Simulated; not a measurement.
# Sb4Y2Ni4, r2SCAN: a self-consistent calculation at fixed positions

Program: an electronic-structure code (development build), plane waves with its own PAW datasets. The cell is a known structure type with other elements put in, at an estimated volume. It was generated, and needn't be a real material.

## Input

Lengths are in Å, energies in eV and positions fractional. Keys for the starting density, mixing and convergence are left out.

```yaml
crystal:
  lattice:
    - [4.222326, 0.0, 0.0]
    - [0.0, 4.222326, 0.0]
    - [0.0, 0.0, 10.287158]
  atoms:
    - { symbol: Sb, position: [0.75, 0.25, 0.5] }
    - { symbol: Sb, position: [0.25, 0.75, 0.5] }
    - { symbol: Sb, position: [0.25, 0.25, 0.8764] }
    - { symbol: Sb, position: [0.75, 0.75, 0.1236] }
    - { symbol: "Y", position: [0.25, 0.25, 0.2423] }
    - { symbol: "Y", position: [0.75, 0.75, 0.7577] }
    - { symbol: Ni, position: [0.75, 0.25, 0.0] }
    - { symbol: Ni, position: [0.25, 0.75, 0.0] }
    - { symbol: Ni, position: [0.25, 0.25, 0.6261] }
    - { symbol: Ni, position: [0.75, 0.75, 0.3739] }
kpoints:
  mp_grid: { grid: [4, 4, 2], shift: [0.0, 0.0, 0.5] }
magnetization:
  spin_polarized: false
scf:
  occupations: { method: gaussian, width: 0.1598 }
  lower_state_search: "off"
hamiltonian:
  pseudopotentials: { kind: paw }
  xc: r2scan
basis:
  ecutwfc: 500
```

## Result

- Free energy: -57102.9263 eV per cell, -5710.2926 eV per atom (its zero depends on the PAW datasets)
- Energy extrapolated to zero smearing: -57102.9095 eV per cell
- Valence electrons: 154
- k-points at the start of the run: 6
- Spin: not polarised

Electrons near each atom are the smooth valence density's integral over a sphere (radii in Å: Sb 1.40, Y 1.40, Ni 1.38). The spheres may overlap, only waves up to 11 Å⁻¹ are summed, and the values aren't ionic charges.

| Atom | Electrons |
|---|---|
| Sb 1 | 13.50 |
| Sb 2 | 13.50 |
| Sb 3 | 13.52 |
| Sb 4 | 13.52 |
| Y 5 | 8.78 |
| Y 6 | 8.78 |
| Ni 7 | 17.99 |
| Ni 8 | 17.99 |
| Ni 9 | 18.13 |
| Ni 10 | 18.13 |

Long-wave Fourier components of the smooth valence density, as its integral over the cell times exp(-iG·r), in electrons:

| h k l | d, Å | Re | Im |
|---|---|---|---|
| 0 0 1 | 10.287 | 3.35 | 0.00 |
| 0 0 2 | 5.144 | 40.7 | 0.00 |
| 0 1 1 | 3.906 | 23.3 | 0.00 |
| 0 1 -1 | 3.906 | -23.3 | 0.00 |
| 1 0 1 | 3.906 | 23.3 | 0.00 |
| 1 0 -1 | 3.906 | -23.3 | 0.00 |
| 0 0 3 | 3.429 | 14.9 | 0.00 |
| 0 1 2 | 3.264 | -10.6 | 0.00 |
| 0 1 -2 | 3.264 | 10.6 | 0.00 |
| 1 0 2 | 3.264 | -10.6 | 0.00 |
| 1 0 -2 | 3.264 | 10.6 | 0.00 |
| 1 1 0 | 2.986 | -10.2 | 0.00 |
| 1 -1 0 | 2.986 | 10.2 | 0.00 |
| 1 1 1 | 2.867 | 15.8 | 0.00 |

This state isn't known to be the ground state.
